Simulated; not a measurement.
# Sm2O12Mo2Ba4, PBE: a self-consistent calculation at fixed positions

Program: an electronic-structure code (development build), plane waves with its own PAW datasets. The cell is a slab in vacuum. It was generated, and needn't be a real material.

## Input

Lengths are in Å, energies in eV and positions fractional. Keys for the starting density, mixing and convergence are left out.

```yaml
crystal:
  lattice:
    - [6.087667, 0.0, 0.0]
    - [3.026907, -5.176091, 0.0]
    - [0.0, 0.0, 21.735219]
  atoms:
    - { symbol: Sm, position: [0.294888, 0.30145, 0.141004] }
    - { symbol: Sm, position: [0.901644, 0.023397, 0.375965] }
    - { symbol: O, position: [0.633575, 0.131118, 0.080055] }
    - { symbol: O, position: [0.289452, 0.827579, 0.311532] }
    - { symbol: O, position: [0.903434, 0.505018, 0.20513] }
    - { symbol: O, position: [0.539996, 0.208967, 0.434611] }
    - { symbol: Mo, position: [0.952937, 0.961538, 0.025911] }
    - { symbol: Mo, position: [0.576876, 0.669654, 0.258213] }
    - { symbol: Ba, position: [0.92523, 0.996775, 0.197125] }
    - { symbol: Ba, position: [0.570839, 0.698688, 0.430486] }
    - { symbol: Ba, position: [0.621712, 0.646464, 0.084613] }
    - { symbol: Ba, position: [0.244466, 0.350503, 0.318934] }
    - { symbol: O, position: [0.105151, 0.131828, 0.081178] }
    - { symbol: O, position: [0.747119, 0.816275, 0.312342] }
    - { symbol: O, position: [0.106305, 0.644707, 0.08196] }
    - { symbol: O, position: [0.737935, 0.373515, 0.313906] }
    - { symbol: O, position: [0.461095, 0.485533, 0.202273] }
    - { symbol: O, position: [0.075266, 0.191764, 0.43395] }
    - { symbol: O, position: [0.436296, 0.974144, 0.203518] }
    - { symbol: O, position: [0.081954, 0.671534, 0.43238] }
kpoints:
  mp_grid: { grid: [4, 4, 1], shift: [0.0, 0.0, 0.0] }
magnetization:
  spin_polarized: false
scf:
  occupations: { method: fermi_dirac }
  lower_state_search: "off"
hamiltonian:
  pseudopotentials: { kind: paw }
  xc: pbe
basis:
  ecutwfc: 420
```

## Result

- Free energy: -57013.2239 eV per cell, -2850.6612 eV per atom (its zero depends on the PAW datasets)
- Energy extrapolated to zero smearing: -57012.4717 eV per cell
- Valence electrons: 172
- k-points at the start of the run: 10
- Spin: not polarised

Electrons near each atom are the smooth valence density's integral over a sphere (radii in Å: Sm 1.40, O 0.95, Mo 1.40, Ba 1.40). The spheres may overlap, only waves up to 11 Å⁻¹ are summed, and the values aren't ionic charges.

| Atom | Electrons |
|---|---|
| Sm 1 | 13.99 |
| Sm 2 | 13.92 |
| O 3 | 5.61 |
| O 4 | 5.67 |
| O 5 | 5.61 |
| O 6 | 5.43 |
| Mo 7 | 12.58 |
| Mo 8 | 13.25 |
| Ba 9 | 7.33 |
| Ba 10 | 7.30 |
| Ba 11 | 7.32 |
| Ba 12 | 7.33 |
| O 13 | 5.58 |
| O 14 | 5.63 |
| O 15 | 5.61 |
| O 16 | 5.68 |
| O 17 | 5.67 |
| O 18 | 5.45 |
| O 19 | 5.70 |
| O 20 | 5.44 |

Long-wave Fourier components of the smooth valence density, as its integral over the cell times exp(-iG·r), in electrons:

| h k l | d, Å | Re | Im |
|---|---|---|---|
| 0 0 1 | 21.735 | 7.69 | -116 |
| 0 0 2 | 10.868 | -12.2 | -1.38 |
| 0 0 3 | 7.245 | 6.56 | -35.8 |
| 0 0 4 | 5.434 | -11.6 | -2.56 |
| 1 0 0 | 5.255 | 4.94 | 5.92 |
| 1 1 0 | 5.240 | 8.91 | 3.47 |
| 0 1 0 | 5.176 | 10.8 | 1.53 |
| 1 0 1 | 5.108 | 7.50 | -0.28 |
| 1 0 -1 | 5.108 | 0.12 | -11.6 |
| 1 1 1 | 5.094 | -5.85 | 6.16 |
| 1 1 -1 | 5.094 | 2.16 | 7.46 |
| 0 1 1 | 5.035 | 4.92 | -2.63 |
| 0 1 -1 | 5.035 | 0.64 | -3.47 |
| 1 0 2 | 4.731 | 7.60 | 4.58 |

This state isn't known to be the ground state.
